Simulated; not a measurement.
# Mg2Au2Ca, PBE0: a self-consistent calculation at fixed positions

Program: an electronic-structure code (development build), plane waves with its own PAW datasets. The cell is a known structure type with other elements put in, then strained and with its atoms displaced. It was generated, and needn't be a real material.

## Input

Lengths are in Å, energies in eV and positions fractional. Keys for the starting density, mixing and convergence are left out.

```yaml
crystal:
  lattice:
    - [2.143706, 3.737826, 0.014441]
    - [-2.161758, 3.748248, 0.000664]
    - [0.02237, 0.01416, 6.976322]
  atoms:
    - { symbol: Mg, position: [0.361736, 0.296019, 0.623795] }
    - { symbol: Mg, position: [0.649864, 0.673337, 0.404889] }
    - { symbol: Au, position: [0.298966, 0.326608, 0.216704] }
    - { symbol: Au, position: [0.658244, 0.664195, 0.759074] }
    - { symbol: Ca, position: [0.996501, 0.981022, 0.997897] }
kpoints:
  mp_grid: { grid: [3, 3, 2], shift: [0, 0, 0] }
magnetization:
  spin_polarized: false
scf:
  occupations: { method: methfessel_paxton, width: 0.1641 }
hamiltonian:
  pseudopotentials: { kind: paw }
  xc: pbe0
basis:
  ecutwfc: 420
```

## Result

The hybrid ran on the mesh above. Its free energy and density were then corrected to a 5×5×3 mesh, by adding the change that a PBE run showed between the two meshes.

- Free energy: -31966.9864 eV per cell, -6393.3973 eV per atom (its zero depends on the PAW datasets)
- Valence electrons: 68
- k-points at the start of the run: 10
- Spin: not polarised

Electrons near each atom are the smooth valence density's integral over a sphere (radii in Å: Mg 1.40, Au 1.40, Ca 1.40). The spheres may overlap, only waves up to 11 Å⁻¹ are summed, and the values aren't ionic charges.

| Atom | Electrons |
|---|---|
| Mg 1 | 9.11 |
| Mg 2 | 9.10 |
| Au 3 | 17.93 |
| Au 4 | 18.03 |
| Ca 5 | 8.48 |

Long-wave Fourier components of the smooth valence density, as its integral over the cell times exp(-iG·r), in electrons:

| h k l | d, Å | Re | Im |
|---|---|---|---|
| 0 0 1 | 6.976 | -0.84 | 1.74 |
| 1 1 0 | 3.743 | -17.0 | -2.14 |
| 0 1 0 | 3.740 | -12.8 | -0.17 |
| 1 0 0 | 3.724 | -14.7 | -1.11 |
| 0 0 2 | 3.488 | -16.0 | -4.29 |
| 1 1 1 | 3.304 | 21.4 | 5.43 |
| 0 1 -1 | 3.301 | 21.9 | -1.19 |
| 1 0 1 | 3.296 | -3.36 | -6.70 |
| 1 1 -1 | 3.293 | -2.78 | 0.87 |
| 0 1 1 | 3.291 | -4.58 | -1.59 |
| 1 0 -1 | 3.275 | 26.7 | 1.27 |
| 1 1 2 | 2.557 | 29.1 | 4.37 |
| 1 0 2 | 2.556 | -3.16 | 3.79 |
| 0 1 -2 | 2.555 | 29.1 | 1.73 |

This state isn't known to be the ground state.
